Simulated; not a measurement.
# Sc5Pt4Si6, r2SCAN: a self-consistent calculation at fixed positions

Program: an electronic-structure code (development build), plane waves with its own PAW datasets. The cell is a known structure type with other elements put in, then strained and with its atoms displaced. It was generated, and needn't be a real material.

## Input

Lengths are in Å, energies in eV and positions fractional. Keys for the starting density, mixing and convergence are left out.

```yaml
crystal:
  lattice:
    - [-1.966415, 4.78224, 6.58286]
    - [3.990109, 0.029882, -0.004171]
    - [2.037498, 4.770661, -6.553054]
  atoms:
    - { symbol: Sc, position: [0.983714, 0.948568, 0.988142] }
    - { symbol: Sc, position: [0.251472, 0.266686, 0.702312] }
    - { symbol: Sc, position: [0.757789, 0.717294, 0.283474] }
    - { symbol: Sc, position: [0.641874, 0.513543, 0.676542] }
    - { symbol: Sc, position: [0.321757, 0.51094, 0.32723] }
    - { symbol: Pt, position: [0.420264, 0.179294, 0.094065] }
    - { symbol: Pt, position: [0.884354, 0.131464, 0.567029] }
    - { symbol: Pt, position: [0.554147, 0.761287, 0.899442] }
    - { symbol: Pt, position: [0.108758, 0.812866, 0.41427] }
    - { symbol: Si, position: [0.70095, 0.322382, 0.030145] }
    - { symbol: Si, position: [0.981795, 0.378096, 0.249701] }
    - { symbol: Si, position: [0.269532, 0.628482, 0.956945] }
    - { symbol: Si, position: [0.022329, 0.680946, 0.730923] }
    - { symbol: Si, position: [0.395062, 0.88083, 0.572861] }
    - { symbol: Si, position: [0.55419, 0.077792, 0.379094] }
kpoints:
  mp_grid: { grid: [3, 5, 3], shift: [0.5, 0.5, 0.5] }
magnetization:
  spin_polarized: false
scf:
  occupations: { method: gaussian, width: 0.0142 }
  lower_state_search: "off"
hamiltonian:
  pseudopotentials: { kind: paw }
  xc: r2scan
basis:
  ecutwfc: 500
```

## Result

- Free energy: -64699.0799 eV per cell, -4313.2720 eV per atom (its zero depends on the PAW datasets)
- Energy extrapolated to zero smearing: -64699.0794 eV per cell
- Valence electrons: 151
- k-points at the start of the run: 23
- Spin: not polarised

Electrons near each atom are the smooth valence density's integral over a sphere (radii in Å: Sc 1.40, Pt 1.40, Si 1.40). The spheres may overlap, only waves up to 11 Å⁻¹ are summed, and the values aren't ionic charges.

| Atom | Electrons |
|---|---|
| Sc 1 | 9.38 |
| Sc 2 | 9.71 |
| Sc 3 | 9.65 |
| Sc 4 | 9.59 |
| Sc 5 | 9.75 |
| Pt 6 | 17.42 |
| Pt 7 | 17.17 |
| Pt 8 | 17.35 |
| Pt 9 | 17.37 |
| Si 10 | 3.94 |
| Si 11 | 3.78 |
| Si 12 | 3.90 |
| Si 13 | 3.82 |
| Si 14 | 4.03 |
| Si 15 | 3.93 |

Long-wave Fourier components of the smooth valence density, as its integral over the cell times exp(-iG·r), in electrons:

| h k l | d, Å | Re | Im |
|---|---|---|---|
| 1 0 0 | 7.748 | -5.82 | -3.27 |
| 0 0 1 | 7.702 | -5.77 | -1.14 |
| 1 0 -1 | 6.566 | -19.7 | 3.44 |
| 1 0 1 | 4.776 | -35.7 | -2.73 |
| 2 0 -1 | 3.989 | 9.12 | -1.69 |
| 1 0 -2 | 3.970 | 3.00 | -1.23 |
| 2 0 0 | 3.874 | 9.64 | 3.94 |
| 0 0 2 | 3.851 | 10.2 | 2.49 |
| 1 -1 -1 | 3.820 | 23.0 | -11.2 |
| 0 1 0 | 3.815 | 8.85 | 7.65 |
| 0 1 1 | 3.701 | 8.38 | 0.18 |
| 1 -1 0 | 3.662 | 22.1 | -1.44 |
| 2 0 -2 | 3.283 | -2.32 | 2.07 |
| 1 1 0 | 3.225 | 7.62 | 3.76 |

This state isn't known to be the ground state.
